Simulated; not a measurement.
# Te4Pb2I2, PBEsol: a self-consistent calculation at fixed positions

Program: an electronic-structure code (development build), plane waves with its own PAW datasets. The cell is a known structure type with other elements put in, at an estimated volume. It was generated, and needn't be a real material.

## Input

Lengths are in Å, energies in eV and positions fractional. Keys for the starting density, mixing and convergence are left out.

```yaml
crystal:
  lattice:
    - [4.202949, 0.0, 0.0]
    - [0.0, 13.034737, 0.0]
    - [0.0, 0.0, 4.912767]
  atoms:
    - { symbol: Te, position: [0.5, 0.08158, 0.19745] }
    - { symbol: Te, position: [0.5, 0.41842, 0.19745] }
    - { symbol: Te, position: [0.5, 0.91842, 0.80255] }
    - { symbol: Te, position: [0.5, 0.58158, 0.80255] }
    - { symbol: Pb, position: [0.0, 0.0, 0.5] }
    - { symbol: Pb, position: [0.0, 0.5, 0.5] }
    - { symbol: I, position: [0.0, 0.25, 0.73103] }
    - { symbol: I, position: [0.0, 0.75, 0.26897] }
kpoints:
  mp_grid: { grid: [4, 2, 4], shift: [0.0, 0.5, 0.0] }
magnetization:
  spin_polarized: false
scf:
  occupations: { method: fermi_dirac }
  lower_state_search: "off"
hamiltonian:
  pseudopotentials: { kind: paw }
  xc: pbesol
basis:
  ecutwfc: 420
```

## Result

- Free energy: -65978.2550 eV per cell, -8247.2819 eV per atom (its zero depends on the PAW datasets)
- Energy extrapolated to zero smearing: -65978.1608 eV per cell
- Valence electrons: 126
- k-points at the start of the run: 9
- Spin: not polarised

Electrons near each atom are the smooth valence density's integral over a sphere (radii in Å: Te 1.40, Pb 1.40, I 1.40). The spheres may overlap, only waves up to 11 Å⁻¹ are summed, and the values aren't ionic charges.

| Atom | Electrons |
|---|---|
| Te 1 | 14.10 |
| Te 2 | 14.10 |
| Te 3 | 14.10 |
| Te 4 | 14.10 |
| Pb 5 | 12.17 |
| Pb 6 | 12.17 |
| I 7 | 15.00 |
| I 8 | 15.00 |

Long-wave Fourier components of the smooth valence density, as its integral over the cell times exp(-iG·r), in electrons:

| h k l | d, Å | Re | Im |
|---|---|---|---|
| 0 2 0 | 6.517 | 22.7 | 0.00 |
| 0 0 1 | 4.913 | -8.05 | 0.00 |
| 0 1 1 | 4.597 | 3.57 | 0.00 |
| 0 1 -1 | 4.597 | -3.57 | 0.00 |
| 1 0 0 | 4.203 | -2.29 | 0.00 |
| 0 2 1 | 3.923 | -8.30 | 0.00 |
| 0 2 -1 | 3.923 | -8.30 | 0.00 |
| 1 2 0 | 3.532 | -27.8 | 0.00 |
| 1 -2 0 | 3.532 | -27.8 | 0.00 |
| 0 4 0 | 3.259 | 19.6 | 0.00 |
| 0 3 1 | 3.255 | -59.4 | 0.00 |
| 0 3 -1 | 3.255 | 59.4 | 0.00 |
| 1 0 1 | 3.194 | -31.2 | 0.00 |
| 1 0 -1 | 3.194 | -31.2 | 0.00 |

This state isn't known to be the ground state.
